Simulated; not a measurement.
# K2Ag2Be2S6, revPBE: a self-consistent calculation at fixed positions

Program: an electronic-structure code (development build), plane waves with its own PAW datasets. The cell is a known structure type with other elements put in, at an estimated volume. It was generated, and needn't be a real material.

## Input

Lengths are in Å, energies in eV and positions fractional. Keys for the starting density, mixing and convergence are left out.

```yaml
crystal:
  lattice:
    - [3.971158, 0.0, 0.0]
    - [1.985579, -6.845659, 0.0]
    - [0.0, 0.0, -10.200223]
  atoms:
    - { symbol: K, position: [0.74013, 0.51974, 0.75] }
    - { symbol: K, position: [0.25987, 0.48026, 0.25] }
    - { symbol: Ag, position: [0.4537, 0.0926, 0.75] }
    - { symbol: Ag, position: [0.5463, 0.9074, 0.25] }
    - { symbol: Be, position: [0.0, 0.0, 0.0] }
    - { symbol: Be, position: [0.0, 0.0, 0.5] }
    - { symbol: S, position: [0.06374, 0.87252, 0.75] }
    - { symbol: S, position: [0.93626, 0.12748, 0.25] }
    - { symbol: S, position: [0.37303, 0.25394, 0.96115] }
    - { symbol: S, position: [0.62697, 0.74606, 0.46115] }
    - { symbol: S, position: [0.62697, 0.74606, 0.03885] }
    - { symbol: S, position: [0.37303, 0.25394, 0.53885] }
kpoints:
  mp_grid: { grid: [5, 3, 2], shift: [0.5, 0.5, 0.0] }
magnetization:
  spin_polarized: false
scf:
  occupations: { method: cold, width: 0.0236 }
  lower_state_search: "off"
hamiltonian:
  pseudopotentials: { kind: paw }
  xc: revpbe
basis:
  ecutwfc: 420
```

## Result

- Free energy: -23889.2942 eV per cell, -1990.7745 eV per atom (its zero depends on the PAW datasets)
- Energy extrapolated to zero smearing: -23889.2929 eV per cell
- Valence electrons: 96
- k-points at the start of the run: 16
- Spin: not polarised

Electrons near each atom are the smooth valence density's integral over a sphere (radii in Å: K 1.40, Ag 1.40, Be 1.31, S 1.32). The spheres may overlap, only waves up to 11 Å⁻¹ are summed, and the values aren't ionic charges.

| Atom | Electrons |
|---|---|
| K 1 | 7.84 |
| K 2 | 7.84 |
| Ag 3 | 18.15 |
| Ag 4 | 18.15 |
| Be 5 | 1.11 |
| Be 6 | 1.11 |
| S 7 | 5.21 |
| S 8 | 5.21 |
| S 9 | 5.15 |
| S 10 | 5.15 |
| S 11 | 5.15 |
| S 12 | 5.15 |

Long-wave Fourier components of the smooth valence density, as its integral over the cell times exp(-iG·r), in electrons:

| h k l | d, Å | Re | Im |
|---|---|---|---|
| 0 1 0 | 6.846 | 23.2 | 0.00 |
| 0 1 1 | 5.684 | 14.3 | 0.00 |
| 0 1 -1 | 5.684 | -14.3 | 0.00 |
| 0 0 2 | 5.100 | -37.0 | 0.00 |
| 0 1 2 | 4.090 | -16.6 | 0.00 |
| 0 1 -2 | 4.090 | -16.6 | 0.00 |
| 1 0 0 | 3.814 | -30.6 | 0.00 |
| 1 1 0 | 3.814 | -30.6 | 0.00 |
| 1 0 1 | 3.572 | 1.47 | 0.00 |
| 1 0 -1 | 3.572 | -1.47 | 0.00 |
| 1 1 1 | 3.572 | -1.47 | 0.00 |
| 1 1 -1 | 3.572 | 1.47 | 0.00 |
| 0 2 0 | 3.423 | 9.72 | 0.00 |
| 0 2 1 | 3.245 | 20.9 | 0.00 |

This state isn't known to be the ground state.
